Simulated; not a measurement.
# Tl2Se4Sn, r2SCAN with spin-orbit coupling: a self-consistent calculation at fixed positions

Program: an electronic-structure code (development build), plane waves with its own PAW datasets. The cell is a known structure type with other elements put in, then strained and with its atoms displaced. It was generated, and needn't be a real material.

## Input

Lengths are in Å, energies in eV and positions fractional. Keys for the starting density, mixing and convergence are left out.

```yaml
crystal:
  lattice:
    - [0.017351, 6.02119, 0.015565]
    - [6.017534, 0.017351, 0.002915]
    - [3.014527, 3.003702, -6.0066]
  atoms:
    - { symbol: Tl, position: [0.514265, 0.515721, 0.991028] }
    - { symbol: Tl, position: [0.247803, 0.739679, 0.509013] }
    - { symbol: Se, position: [0.879038, 0.295315, 0.787817] }
    - { symbol: Se, position: [0.687108, 0.657535, 0.218319] }
    - { symbol: Se, position: [0.356876, 0.913722, 0.764848] }
    - { symbol: Se, position: [0.076877, 0.121368, 0.225914] }
    - { symbol: Sn, position: [0.751902, 0.253207, 0.503396] }
kpoints:
  mp_grid: { grid: [4, 4, 3], shift: [0.0, 0.0, 0.0] }
magnetization:
  noncollinear: true
  spin_orbit: true
scf:
  occupations: { method: fermi_dirac }
hamiltonian:
  pseudopotentials: { kind: paw_fr }
  xc: r2scan
basis:
  ecutwfc: 500
```

## Result

- Free energy: -50780.6663 eV per cell, -7254.3809 eV per atom (its zero depends on the PAW datasets)
- Energy extrapolated to zero smearing: -50780.6050 eV per cell
- Valence electrons: 104
- k-points at the start of the run: 26
- Spin: spinor wavefunctions, with every site's spin moment under 0.01 μB

Electrons near each atom are the smooth valence density's integral over a sphere (radii in Å: Tl 1.40, Se 1.40, Sn 1.40). The spheres may overlap, only waves up to 11 Å⁻¹ are summed, and the values aren't ionic charges.

| Atom | Electrons |
|---|---|
| Tl 1 | 11.27 |
| Tl 2 | 11.27 |
| Se 3 | 14.94 |
| Se 4 | 14.97 |
| Se 5 | 14.99 |
| Se 6 | 14.93 |
| Sn 7 | 12.24 |

Long-wave Fourier components of the smooth valence density, as its integral over the cell times exp(-iG·r), in electrons:

| h k l | d, Å | Re | Im |
|---|---|---|---|
| 0 0 1 | 6.016 | -2.06 | 1.42 |
| 1 0 0 | 5.396 | -1.54 | 6.98 |
| 0 1 0 | 5.384 | -0.65 | -4.16 |
| 0 1 1 | 5.380 | -1.78 | 5.38 |
| 1 0 1 | 5.373 | -0.09 | -3.60 |
| 1 1 1 | 4.269 | -8.51 | -1.63 |
| 1 -1 0 | 4.244 | -8.32 | 3.63 |
| 1 1 0 | 3.488 | 25.9 | -44.7 |
| 1 1 2 | 3.474 | 23.9 | 43.0 |
| 1 -1 -1 | 3.473 | 26.1 | 44.8 |
| 1 -1 1 | 3.463 | 24.8 | -43.2 |
| 1 0 -1 | 3.346 | -12.5 | 7.22 |
| 0 1 -1 | 3.339 | -12.9 | -3.77 |
| 0 1 2 | 3.336 | -11.4 | 1.95 |

This state isn't known to be the ground state.
